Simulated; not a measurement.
# LaTl6Ba2Ru, r2SCAN: a self-consistent calculation at fixed positions

Program: an electronic-structure code (development build), plane waves with its own PAW datasets. The cell is a known structure type with other elements put in, then strained and with its atoms displaced. It was generated, and needn't be a real material.

## Input

Lengths are in Å, energies in eV and positions fractional. Keys for the starting density, mixing and convergence are left out.

```yaml
crystal:
  lattice:
    - [3.535073, 3.670464, 5.181629]
    - [3.569215, -3.690551, 5.192573]
    - [7.199194, -0.030213, -0.025496]
  atoms:
    - { symbol: La, position: [0.486492, 0.499819, 0.004424] }
    - { symbol: Tl, position: [0.21028, 0.734811, 0.299967] }
    - { symbol: Tl, position: [0.784222, 0.248271, 0.716374] }
    - { symbol: Tl, position: [0.793128, 0.236255, 0.254802] }
    - { symbol: Tl, position: [0.201408, 0.755881, 0.765149] }
    - { symbol: Ba, position: [0.745608, 0.735866, 0.264005] }
    - { symbol: Ba, position: [0.248307, 0.269362, 0.734241] }
    - { symbol: Ru, position: [0.003641, 0.986036, 0.503381] }
    - { symbol: Tl, position: [0.239835, 0.198865, 0.270513] }
    - { symbol: Tl, position: [0.75216, 0.785602, 0.733047] }
kpoints:
  mp_grid: { grid: [3, 3, 3], shift: [0.5, 0.5, 0.0] }
magnetization:
  spin_polarized: false
scf:
  occupations: { method: fermi_dirac }
  lower_state_search: "off"
hamiltonian:
  pseudopotentials: { kind: paw }
  xc: r2scan
basis:
  ecutwfc: 500
```

## Result

- Free energy: -92831.3641 eV per cell, -9283.1364 eV per atom (its zero depends on the PAW datasets)
- Energy extrapolated to zero smearing: -92831.2310 eV per cell
- Valence electrons: 125
- k-points at the start of the run: 14
- Spin: not polarised

Electrons near each atom are the smooth valence density's integral over a sphere (radii in Å: La 1.40, Tl 1.40, Ba 1.40, Ru 1.40). The spheres may overlap, only waves up to 11 Å⁻¹ are summed, and the values aren't ionic charges.

| Atom | Electrons |
|---|---|
| La 1 | 8.65 |
| Tl 2 | 11.67 |
| Tl 3 | 11.57 |
| Tl 4 | 11.62 |
| Tl 5 | 11.68 |
| Ba 6 | 7.39 |
| Ba 7 | 7.39 |
| Ru 8 | 16.28 |
| Tl 9 | 11.65 |
| Tl 10 | 11.62 |

Long-wave Fourier components of the smooth valence density, as its integral over the cell times exp(-iG·r), in electrons:

| h k l | d, Å | Re | Im |
|---|---|---|---|
| 0 1 0 | 6.010 | 10.3 | 1.52 |
| 1 0 0 | 6.006 | 17.6 | -0.83 |
| 0 0 1 | 5.954 | -14.5 | 0.34 |
| 1 1 1 | 5.884 | -14.0 | -0.29 |
| 1 1 0 | 5.200 | 28.3 | 2.30 |
| 0 1 1 | 5.169 | -28.6 | -0.79 |
| 1 0 1 | 5.124 | -29.1 | 0.00 |
| 1 0 -1 | 3.682 | -10.7 | -0.37 |
| 1 -1 0 | 3.680 | 10.1 | -0.16 |
| 0 1 -1 | 3.667 | -9.63 | -0.49 |
| 1 2 1 | 3.650 | -10.9 | 1.07 |
| 2 1 1 | 3.633 | -11.0 | -0.47 |
| 1 1 2 | 3.599 | 9.83 | 3.27 |
| 1 -1 -1 | 3.140 | -3.30 | 1.15 |

This state isn't known to be the ground state.
